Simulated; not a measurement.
# Cu2Se4Al2, a composed functional: a self-consistent calculation at fixed positions

Program: an electronic-structure code (development build), plane waves with its own PAW datasets. The cell is a known structure type with other elements put in, then strained and with its atoms displaced. It was generated, and needn't be a real material.

## Input

Lengths are in Å, energies in eV and positions fractional. Keys for the starting density, mixing and convergence are left out.

```yaml
crystal:
  lattice:
    - [-0.001604, 5.787925, -0.005364]
    - [5.79035, -0.001604, 0.001371]
    - [2.893135, 2.898002, -5.229327]
  atoms:
    - { symbol: Cu, position: [0.969029, 0.970397, 0.020567] }
    - { symbol: Cu, position: [0.756024, 0.214923, 0.488629] }
    - { symbol: Se, position: [0.382206, 0.40853, 0.735903] }
    - { symbol: Se, position: [0.593454, 0.103844, 0.271437] }
    - { symbol: Se, position: [0.880034, 0.816846, 0.774014] }
    - { symbol: Se, position: [0.153958, 0.633822, 0.238496] }
    - { symbol: Al, position: [0.497002, 0.530282, 0.999142] }
    - { symbol: Al, position: [0.224929, 0.750816, 0.513674] }
kpoints:
  mp_grid: { grid: [4, 4, 4], shift: [0.5, 0.0, 0.0] }
magnetization:
  spin_polarized: false
scf:
  occupations: { method: gaussian, width: 0.0447 }
  lower_state_search: "off"
hamiltonian:
  pseudopotentials: { kind: paw }
  xc: { exchange: rpw86, correlation: lda }
basis:
  ecutwfc: 420
```

## Result

- Free energy: -36662.0942 eV per cell, -4582.7618 eV per atom (its zero depends on the PAW datasets)
- Energy extrapolated to zero smearing: -36662.0942 eV per cell
- Valence electrons: 108
- k-points at the start of the run: 32
- Spin: not polarised

Electrons near each atom are the smooth valence density's integral over a sphere (radii in Å: Cu 1.40, Se 1.40, Al 1.40). The spheres may overlap, only waves up to 11 Å⁻¹ are summed, and the values aren't ionic charges.

| Atom | Electrons |
|---|---|
| Cu 1 | 18.49 |
| Cu 2 | 18.43 |
| Se 3 | 15.21 |
| Se 4 | 15.29 |
| Se 5 | 15.51 |
| Se 6 | 15.36 |
| Al 7 | 2.53 |
| Al 8 | 2.61 |

Long-wave Fourier components of the smooth valence density, as the integral over the cell of the density times exp(-iG·r), in electrons:

| h k l | d, Å | Re | Im |
|---|---|---|---|
| 0 0 1 | 5.227 | -0.10 | -3.33 |
| 1 0 1 | 5.068 | 16.7 | -10.7 |
| 0 1 0 | 5.066 | 14.8 | -4.69 |
| 0 1 1 | 5.064 | 7.19 | 12.8 |
| 1 0 0 | 5.060 | 12.3 | 15.2 |
| 1 -1 0 | 4.095 | -0.51 | 2.33 |
| 1 1 1 | 4.092 | -0.07 | -0.10 |
| 1 -1 1 | 3.226 | 35.6 | 39.4 |
| 1 1 2 | 3.224 | 29.6 | -39.3 |
| 1 -1 -1 | 3.221 | 28.5 | -47.5 |
| 1 1 0 | 3.221 | 28.1 | 52.2 |
| 1 0 2 | 2.988 | 9.05 | 16.8 |
| 0 1 -1 | 2.986 | 13.5 | 28.1 |
| 0 1 2 | 2.985 | 22.0 | -13.3 |

This state isn't known to be the ground state.
